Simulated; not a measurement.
# Ir3Ga2, LDA: a self-consistent calculation at fixed positions

Program: an electronic-structure code (development build), plane waves with its own PAW datasets. The cell is a crystal's, with a point defect. It was generated, and needn't be a real material.

## Input

Lengths are in Å, energies in eV and positions fractional. Keys for the starting density, mixing and convergence are left out.

```yaml
crystal:
  lattice:
    - [5.518213, -0.000673, 0.000167]
    - [-2.75969, 4.778571, -0.000738]
    - [0.000117, -0.000528, 3.857114]
  atoms:
    - { symbol: Ir, position: [0.512613, 0.024975, 0.513177] }
    - { symbol: Ir, position: [0.501562, 0.50112, 0.494985] }
    - { symbol: Ir, position: [0.981734, 0.48141, 0.487322] }
    - { symbol: Ga, position: [0.322342, 0.662525, 0.005668] }
    - { symbol: Ga, position: [0.656993, 0.352331, 0.991946] }
kpoints:
  mp_grid: { grid: [4, 4, 5], shift: [0.0, 0.0, 0.0] }
magnetization:
  spin_polarized: false
scf:
  occupations: { method: fermi_dirac }
  lower_state_search: "off"
hamiltonian:
  pseudopotentials: { kind: paw }
  xc: lda
basis:
  ecutwfc: 420
```

## Result

- Free energy: -42401.5647 eV per cell, -8480.3129 eV per atom (its zero depends on the PAW datasets)
- Energy extrapolated to zero smearing: -42401.4627 eV per cell
- Valence electrons: 77
- k-points at the start of the run: 42
- Spin: not polarised

Electrons near each atom are the smooth valence density's integral over a sphere (radii in Å: Ir 1.40, Ga 1.40). The spheres may overlap, only waves up to 11 Å⁻¹ are summed, and the values aren't ionic charges.

| Atom | Electrons |
|---|---|
| Ir 1 | 16.04 |
| Ir 2 | 16.12 |
| Ir 3 | 16.09 |
| Ga 4 | 12.47 |
| Ga 5 | 12.76 |

Long-wave Fourier components of the smooth valence density, as its integral over the cell times exp(-iG·r), in electrons:

| h k l | d, Å | Re | Im |
|---|---|---|---|
| 1 -1 0 | 4.779 | -23.0 | -2.17 |
| 1 0 0 | 4.778 | -24.4 | 2.08 |
| 0 1 0 | 4.778 | -25.8 | -3.05 |
| 0 0 1 | 3.857 | -16.0 | -0.19 |
| 1 -1 1 | 3.002 | 2.65 | -0.40 |
| 0 1 -1 | 3.002 | -0.87 | 1.30 |
| 1 0 -1 | 3.001 | 1.61 | -1.20 |
| 1 -1 -1 | 3.001 | 1.09 | 0.26 |
| 1 0 1 | 3.001 | 0.30 | -4.05 |
| 0 1 1 | 3.001 | 0.51 | 4.97 |
| 2 -1 0 | 2.759 | 7.96 | 2.08 |
| 1 -2 0 | 2.759 | 8.01 | -0.55 |
| 1 1 0 | 2.759 | 8.64 | 0.25 |
| 2 -2 0 | 2.390 | 13.3 | -1.06 |

This state isn't known to be the ground state.
